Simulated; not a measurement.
# La8Ni4O15, r2SCAN: a self-consistent calculation at fixed positions

Program: an electronic-structure code (development build), plane waves with its own PAW datasets. The cell is a crystal's, with a point defect. It was generated, and needn't be a real material.

## Input

Lengths are in Å, energies in eV and positions fractional. Keys for the starting density, mixing and convergence are left out.

```yaml
crystal:
  lattice:
    - [-8.661223, -0.094933, -6.525779]
    - [-0.137513, -5.360383, 0.095586]
    - [-2.812188, -0.1754, 6.427891]
  atoms:
    - { symbol: La, position: [0.314829, 0.013272, 0.039455] }
    - { symbol: La, position: [0.816957, 0.010269, 0.549275] }
    - { symbol: La, position: [0.068832, 0.479928, 0.788142] }
    - { symbol: La, position: [0.569849, 0.490347, 0.301236] }
    - { symbol: La, position: [0.184234, 0.982279, 0.448827] }
    - { symbol: La, position: [0.680808, 0.992986, 0.963609] }
    - { symbol: La, position: [0.431759, 0.509652, 0.699399] }
    - { symbol: La, position: [0.93688, 0.513076, 0.210462] }
    - { symbol: Ni, position: [0.992937, 0.996631, 0.997925] }
    - { symbol: Ni, position: [0.503665, 0.01018, 0.515433] }
    - { symbol: Ni, position: [0.253834, 0.504866, 0.252164] }
    - { symbol: Ni, position: [0.74999, 0.507009, 0.759971] }
    - { symbol: O, position: [0.384936, 0.750189, 0.366522] }
    - { symbol: O, position: [0.881512, 0.739898, 0.851808] }
    - { symbol: O, position: [0.371254, 0.257439, 0.387751] }
    - { symbol: O, position: [0.873936, 0.259948, 0.888123] }
    - { symbol: O, position: [0.120692, 0.249089, 0.14284] }
    - { symbol: O, position: [0.617026, 0.250413, 0.639593] }
    - { symbol: O, position: [0.126216, 0.748618, 0.113556] }
    - { symbol: O, position: [0.628438, 0.750568, 0.606075] }
    - { symbol: O, position: [0.408688, 0.954017, 0.76582] }
    - { symbol: O, position: [0.914829, 0.957578, 0.271705] }
    - { symbol: O, position: [0.162031, 0.55401, 0.525406] }
    - { symbol: O, position: [0.662708, 0.553427, 0.011487] }
    - { symbol: O, position: [0.092216, 0.041407, 0.74516] }
    - { symbol: O, position: [0.343433, 0.452328, 0.983542] }
    - { symbol: O, position: [0.832938, 0.461059, 0.469716] }
kpoints:
  mp_grid: { grid: [2, 4, 3], shift: [0.5, 0.5, 0.5] }
magnetization:
  spin_polarized: false
scf:
  occupations: { method: fermi_dirac }
  lower_state_search: "off"
hamiltonian:
  pseudopotentials: { kind: paw }
  xc: r2scan
total_charge: 2
basis:
  ecutwfc: 500
```

## Result

- Free energy: -82085.7877 eV per cell, -3040.2144 eV per atom (its zero depends on the PAW datasets)
- Energy extrapolated to zero smearing: -82085.6390 eV per cell
- Valence electrons: 248
- k-points at the start of the run: 12
- Spin: not polarised

Electrons near each atom are the smooth valence density's integral over a sphere (radii in Å: La 1.40, Ni 1.38, O 0.95). The spheres may overlap, only waves up to 11 Å⁻¹ are summed, and the values aren't ionic charges.

| Atom | Electrons |
|---|---|
| La 1 | 8.12 |
| La 2 | 8.12 |
| La 3 | 8.14 |
| La 4 | 8.09 |
| La 5 | 8.12 |
| La 6 | 8.07 |
| La 7 | 8.13 |
| La 8 | 8.12 |
| Ni 9 | 17.91 |
| Ni 10 | 18.09 |
| Ni 11 | 17.95 |
| Ni 12 | 18.03 |
| O 13 | 5.69 |
| O 14 | 5.70 |
| O 15 | 5.72 |
| O 16 | 5.72 |
| O 17 | 5.68 |
| O 18 | 5.72 |
| O 19 | 5.71 |
| O 20 | 5.72 |
| O 21 | 5.62 |
| O 22 | 5.60 |
| O 23 | 5.64 |
| O 24 | 5.61 |
| O 25 | 5.60 |
| O 26 | 5.61 |
| O 27 | 5.61 |

Long-wave Fourier components of the smooth valence density, as its integral over the cell times exp(-iG·r), in electrons:

| h k l | d, Å | Re | Im |
|---|---|---|---|
| 1 0 0 | 10.547 | 4.46 | -2.55 |
| 0 0 1 | 6.817 | -1.04 | 7.54 |
| 1 0 -1 | 6.449 | 77.7 | 6.88 |
| 0 1 0 | 5.353 | -6.29 | 2.62 |
| 2 0 0 | 5.273 | -1.75 | 5.85 |
| 1 0 1 | 5.201 | -0.87 | -5.31 |
| 1 1 0 | 4.835 | 3.49 | -2.31 |
| 2 0 -1 | 4.737 | -6.21 | -1.63 |
| 1 -1 0 | 4.714 | 6.04 | -2.81 |
| 0 1 1 | 4.333 | 1.19 | 6.45 |
| 1 -1 -1 | 4.192 | 9.74 | 5.27 |
| 0 1 -1 | 4.098 | -1.68 | -6.29 |
| 1 1 -1 | 4.050 | -4.23 | 3.39 |
| 1 1 1 | 3.846 | 43.1 | -9.14 |

This state isn't known to be the ground state.
